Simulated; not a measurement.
# Pt2Sb2Mg3Se3, PBE: a self-consistent calculation at fixed positions

Program: an electronic-structure code (development build), plane waves with its own PAW datasets. The cell is a stack of two films. It was generated, and needn't be a real material.

## Input

Lengths are in Å, energies in eV and positions fractional. Keys for the starting density, mixing and convergence are left out.

```yaml
crystal:
  lattice:
    - [4.076179, -0.023538, -0.012246]
    - [2.058472, -3.544997, -0.012384]
    - [-0.047598, 0.028099, 15.801467]
  atoms:
    - { symbol: Pt, position: [0.266765, 0.495242, 0.332047] }
    - { symbol: Pt, position: [0.255617, 0.508897, 0.140954] }
    - { symbol: Sb, position: [0.586756, 0.828556, 0.048378] }
    - { symbol: Sb, position: [0.929726, 0.160778, 0.233825] }
    - { symbol: Mg, position: [0.822599, 0.648761, 0.438965] }
    - { symbol: Mg, position: [0.162246, 0.968836, 0.632011] }
    - { symbol: Mg, position: [0.487877, 0.301387, 0.819062] }
    - { symbol: Se, position: [0.494797, 0.313978, 0.538585] }
    - { symbol: Se, position: [0.835624, 0.637806, 0.724837] }
    - { symbol: Se, position: [0.156069, 0.980096, 0.912538] }
kpoints:
  mp_grid: { grid: [5, 5, 2], shift: [0.5, 0.0, 0.5] }
magnetization:
  spin_polarized: false
scf:
  occupations: { method: fermi_dirac }
  lower_state_search: "off"
hamiltonian:
  pseudopotentials: { kind: paw }
  xc: pbe
basis:
  ecutwfc: 420
```

## Result

- Free energy: -60200.0208 eV per cell, -6020.0021 eV per atom (its zero depends on the PAW datasets)
- Energy extrapolated to zero smearing: -60199.9632 eV per cell
- Valence electrons: 144
- k-points at the start of the run: 25
- Spin: not polarised

Electrons near each atom are the smooth valence density's integral over a sphere (radii in Å: Pt 1.40, Sb 1.40, Mg 1.40, Se 1.40). The spheres may overlap, only waves up to 11 Å⁻¹ are summed, and the values aren't ionic charges.

| Atom | Electrons |
|---|---|
| Pt 1 | 16.95 |
| Pt 2 | 17.04 |
| Sb 3 | 13.01 |
| Sb 4 | 13.07 |
| Mg 5 | 9.03 |
| Mg 6 | 8.82 |
| Mg 7 | 8.82 |
| Se 8 | 15.07 |
| Se 9 | 15.12 |
| Se 10 | 15.04 |

Long-wave Fourier components of the smooth valence density, as its integral over the cell times exp(-iG·r), in electrons:

| h k l | d, Å | Re | Im |
|---|---|---|---|
| 0 0 1 | 15.801 | 2.00 | -7.96 |
| 0 0 2 | 7.901 | -8.34 | -6.50 |
| 0 0 3 | 5.267 | -4.44 | 1.16 |
| 0 0 4 | 3.950 | -4.06 | -3.64 |
| 1 1 0 | 3.548 | 1.70 | 15.0 |
| 0 1 0 | 3.533 | -15.0 | 0.70 |
| 1 0 0 | 3.513 | -0.54 | -15.6 |
| 1 1 -1 | 3.467 | -12.7 | -8.02 |
| 1 1 1 | 3.457 | 15.8 | -19.4 |
| 0 1 -1 | 3.450 | 22.1 | -6.90 |
| 0 1 1 | 3.445 | 12.2 | 24.6 |
| 1 0 -1 | 3.432 | 12.0 | -4.86 |
| 1 0 1 | 3.427 | -10.8 | -11.6 |
| 1 1 -2 | 3.245 | -3.83 | -7.20 |

This state isn't known to be the ground state.
